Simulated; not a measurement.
# Ti4Si2O8, PBE +U: a self-consistent calculation at fixed positions

Program: an electronic-structure code (development build), plane waves with its own PAW datasets. The cell is a known structure type with other elements put in, at an estimated volume. It was generated, and needn't be a real material.

## Input

Lengths are in Å, energies in eV and positions fractional. Keys for the starting density, mixing and convergence are left out.

```yaml
crystal:
  lattice:
    - [-2.89729159, 0.0, 4.87142682]
    - [2.89729159, 0.0, 4.87142682]
    - [2.89729159, 5.67458993, 0.0]
  atoms:
    - { symbol: Ti, position: [0.48148, 0.48148, 0.25], spin: 1.0 }
    - { symbol: Ti, position: [0.76852, 0.76852, 0.25], spin: -1.0 }
    - { symbol: Ti, position: [0.51852, 0.51852, 0.75], spin: 1.0 }
    - { symbol: Ti, position: [0.23148, 0.23148, 0.75], spin: -1.0 }
    - { symbol: Si, position: [0.125, 0.125, 0.25] }
    - { symbol: Si, position: [0.875, 0.875, 0.75] }
    - { symbol: O, position: [0.3222, 0.1386, 0.0968] }
    - { symbol: O, position: [0.1386, 0.3222, 0.4032] }
    - { symbol: O, position: [0.2646, 0.7746, 0.4032] }
    - { symbol: O, position: [0.7746, 0.2646, 0.0968] }
    - { symbol: O, position: [0.6778, 0.8614, 0.9032] }
    - { symbol: O, position: [0.8614, 0.6778, 0.5968] }
    - { symbol: O, position: [0.7354, 0.2254, 0.5968] }
    - { symbol: O, position: [0.2254, 0.7354, 0.9032] }
kpoints:
  mp_grid: { grid: [4, 4, 3], shift: [0.5, 0.5, 0.5] }
magnetization:
  spin_polarized: true
scf:
  occupations: { method: fermi_dirac }
hamiltonian:
  pseudopotentials: { kind: paw }
  xc: pbe
  hubbard:
    projectors: all-electron-ortho-atomic
    sites: [{ species: Ti, l: d, u_eff: 6.78 }]
basis:
  ecutwfc: 420
```

## Result

- Free energy: -15809.7456 eV per cell, -1129.2675 eV per atom (its zero depends on the PAW datasets)
- Energy extrapolated to zero smearing: -15809.7456 eV per cell
- Valence electrons: 104
- k-points at the start of the run: 16
- Spin: collinear
- Total spin moment of the cell: about 0.0 μB

Electrons near each atom are the smooth valence density's integral over a sphere (radii in Å: Ti 1.40, Si 1.40, O 0.95). The spheres may overlap, only waves up to 11 Å⁻¹ are summed, and the values aren't ionic charges. The spin moments are the program's own, from other spheres that don't overlap.

| Atom | Electrons | Spin moment, μB |
|---|---|---|
| Ti 1 | 11.11 | 1.26 |
| Ti 2 | 11.11 | -1.26 |
| Ti 3 | 11.11 | 1.26 |
| Ti 4 | 11.11 | -1.26 |
| Si 5 | 6.75 | 0.00 |
| Si 6 | 6.75 | 0.00 |
| O 7 | 5.89 | 0.02 |
| O 8 | 5.89 | 0.02 |
| O 9 | 5.89 | -0.02 |
| O 10 | 5.89 | -0.02 |
| O 11 | 5.89 | 0.02 |
| O 12 | 5.89 | 0.02 |
| O 13 | 5.89 | -0.02 |
| O 14 | 5.89 | -0.02 |

Long-wave Fourier components of the smooth valence density, as its integral over the cell times exp(-iG·r), in electrons:

| h k l | d, Å | Re | Im |
|---|---|---|---|
| 0 1 0 | 4.561 | -10.5 | 0.00 |
| 0 1 1 | 4.561 | 10.5 | 0.00 |
| 1 0 0 | 4.561 | -10.5 | 0.00 |
| 1 0 -1 | 4.561 | -10.5 | 0.00 |
| 1 1 1 | 3.696 | -1.04 | 0.00 |
| 1 1 -1 | 3.696 | 1.04 | 0.00 |
| 0 1 2 | 3.013 | -3.31 | 0.00 |
| 0 1 -1 | 3.013 | 3.31 | 0.00 |
| 1 0 1 | 3.013 | -3.31 | 0.00 |
| 1 0 -2 | 3.013 | -3.31 | 0.00 |
| 0 0 2 | 2.837 | -17.8 | 0.00 |
| 1 2 0 | 2.749 | -23.1 | 0.00 |
| 1 2 1 | 2.749 | -23.1 | 0.00 |
| 2 1 0 | 2.749 | -23.1 | 0.00 |

This state isn't known to be the ground state.
